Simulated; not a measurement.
# BiO6MgSr2, revPBE0: a self-consistent calculation at fixed positions

Program: an electronic-structure code (development build), plane waves with its own PAW datasets. The cell is a known structure type with other elements put in, then strained and with its atoms displaced. It was generated, and needn't be a real material.

## Input

Lengths are in Å, energies in eV and positions fractional. Keys for the starting density, mixing and convergence are left out.

```yaml
crystal:
  lattice:
    - [-0.037001, 5.760216, -0.033656]
    - [5.69855, -0.037001, -0.071357]
    - [2.881519, 2.885541, -4.190547]
  atoms:
    - { symbol: Bi, position: [0.014748, 0.017279, 0.98505] }
    - { symbol: O, position: [0.231672, 0.259077, 0.00156] }
    - { symbol: O, position: [0.243009, 0.743019, 0.996886] }
    - { symbol: O, position: [0.726413, 0.752223, 0.02397] }
    - { symbol: O, position: [0.737622, 0.253986, 0.005977] }
    - { symbol: Mg, position: [0.515782, 0.519356, 0.987089] }
    - { symbol: O, position: [0.253321, 0.248597, 0.495065] }
    - { symbol: O, position: [0.760982, 0.788066, 0.483301] }
    - { symbol: Sr, position: [0.76002, 0.237995, 0.503878] }
    - { symbol: Sr, position: [0.250155, 0.750616, 0.503051] }
kpoints:
  mp_grid: { grid: [2, 2, 3], shift: [0, 0, 0] }
magnetization:
  spin_polarized: false
scf:
  occupations: { method: fermi_dirac, width: 0.0522 }
hamiltonian:
  pseudopotentials: { kind: paw }
  xc: revpbe0
basis:
  ecutwfc: 420
```

## Result

The hybrid ran on the mesh above. Its free energy and density were then corrected to a 4×4×4 mesh, by adding the change that a revPBE run showed between the two meshes.

- Free energy: -24844.0562 eV per cell, -2484.4056 eV per atom (its zero depends on the PAW datasets)
- Valence electrons: 81
- k-points at the start of the run: 8
- Spin: not polarised

Electrons near each atom are the smooth valence density's integral over a sphere (radii in Å: Bi 1.40, O 0.95, Mg 1.40, Sr 1.40). The spheres may overlap, only waves up to 11 Å⁻¹ are summed, and the values aren't ionic charges.

| Atom | Electrons |
|---|---|
| Bi 1 | 13.52 |
| O 2 | 5.76 |
| O 3 | 5.71 |
| O 4 | 5.69 |
| O 5 | 5.69 |
| Mg 6 | 9.85 |
| O 7 | 5.71 |
| O 8 | 5.70 |
| Sr 9 | 7.97 |
| Sr 10 | 7.96 |

Long-wave Fourier components of the smooth valence density, as its integral over the cell times exp(-iG·r), in electrons:

| h k l | d, Å | Re | Im |
|---|---|---|---|
| 1 0 1 | 4.753 | 3.03 | 0.23 |
| 0 1 1 | 4.748 | 0.98 | 0.16 |
| 1 0 0 | 4.701 | 2.91 | -0.23 |
| 0 1 0 | 4.638 | 3.82 | -0.29 |
| 0 0 1 | 4.137 | 16.1 | 0.21 |
| 1 -1 0 | 4.077 | 16.0 | 3.15 |
| 1 1 1 | 4.024 | 15.9 | -2.44 |
| 1 1 2 | 2.922 | 14.6 | 0.40 |
| 1 -1 -1 | 2.918 | 14.2 | 0.19 |
| 1 -1 1 | 2.890 | 14.4 | -0.07 |
| 2 0 1 | 2.880 | 14.4 | -5.10 |
| 0 2 1 | 2.848 | 13.8 | -1.74 |
| 1 1 0 | 2.848 | 14.1 | -1.82 |
| 0 1 2 | 2.507 | 0.65 | 0.06 |

This state isn't known to be the ground state.
